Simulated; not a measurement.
# Ta2Y2O8, r2SCAN: a self-consistent calculation at fixed positions

Program: an electronic-structure code (development build), plane waves with its own PAW datasets. The cell is a known structure type with other elements put in, then strained and with its atoms displaced. It was generated, and needn't be a real material.

## Input

Lengths are in Å, energies in eV and positions fractional. Keys for the starting density, mixing and convergence are left out.

```yaml
crystal:
  lattice:
    - [5.59719, -0.141091, 0.153799]
    - [-0.145172, 5.603915, -0.017444]
    - [-0.458182, -0.000986, 5.25037]
  atoms:
    - { symbol: Ta, position: [0.23395, 0.300824, 0.014096] }
    - { symbol: Ta, position: [0.748507, 0.704892, 0.011528] }
    - { symbol: "Y", position: [0.250511, 0.761937, 0.520006] }
    - { symbol: "Y", position: [0.752966, 0.201312, 0.472553] }
    - { symbol: O, position: [0.480271, 0.413548, 0.256343] }
    - { symbol: O, position: [0.995839, 0.436119, 0.70554] }
    - { symbol: O, position: [0.524343, 0.566214, 0.66983] }
    - { symbol: O, position: [0.012403, 0.553614, 0.252837] }
    - { symbol: O, position: [0.055584, 0.084488, 0.225174] }
    - { symbol: O, position: [0.396855, 0.092677, 0.723081] }
    - { symbol: O, position: [0.895712, 0.935058, 0.713647] }
    - { symbol: O, position: [0.585959, 0.887278, 0.235857] }
kpoints:
  mp_grid: { grid: [3, 3, 4], shift: [0.0, 0.5, 0.5] }
magnetization:
  spin_polarized: false
scf:
  occupations: { method: fermi_dirac, width: 0.033 }
  lower_state_search: "off"
hamiltonian:
  pseudopotentials: { kind: paw }
  xc: r2scan
basis:
  ecutwfc: 500
```

## Result

- Free energy: -32171.6858 eV per cell, -2680.9738 eV per atom (its zero depends on the PAW datasets)
- Energy extrapolated to zero smearing: -32171.6858 eV per cell
- Valence electrons: 96
- k-points at the start of the run: 18
- Spin: not polarised

Electrons near each atom are the smooth valence density's integral over a sphere (radii in Å: Ta 1.40, Y 1.40, O 0.95). The spheres may overlap, only waves up to 11 Å⁻¹ are summed, and the values aren't ionic charges.

| Atom | Electrons |
|---|---|
| Ta 1 | 11.22 |
| Ta 2 | 11.01 |
| Y 3 | 9.01 |
| Y 4 | 9.02 |
| O 5 | 5.76 |
| O 6 | 5.68 |
| O 7 | 5.67 |
| O 8 | 5.72 |
| O 9 | 5.73 |
| O 10 | 5.65 |
| O 11 | 5.67 |
| O 12 | 5.77 |

Long-wave Fourier components of the smooth valence density, as the integral over the cell of the density times exp(-iG·r), in electrons:

| h k l | d, Å | Re | Im |
|---|---|---|---|
| 0 1 0 | 5.598 | -4.18 | -0.61 |
| 1 0 0 | 5.584 | 1.60 | 0.91 |
| 0 0 1 | 5.261 | -2.16 | -2.66 |
| 1 -1 0 | 4.059 | 9.03 | 4.94 |
| 1 0 -1 | 3.948 | 0.99 | -0.41 |
| 1 1 0 | 3.856 | -8.12 | 0.46 |
| 0 1 -1 | 3.842 | -2.74 | -2.03 |
| 0 1 1 | 3.826 | -5.33 | 0.52 |
| 1 0 1 | 3.720 | 2.68 | -0.62 |
| 1 -1 -1 | 3.278 | 19.6 | 0.62 |
| 1 1 -1 | 3.177 | -25.5 | -1.54 |
| 1 -1 1 | 3.153 | 25.0 | -1.32 |
| 1 1 1 | 3.047 | -22.1 | -1.43 |
| 0 2 0 | 2.799 | 0.19 | -1.02 |

This state isn't known to be the ground state.
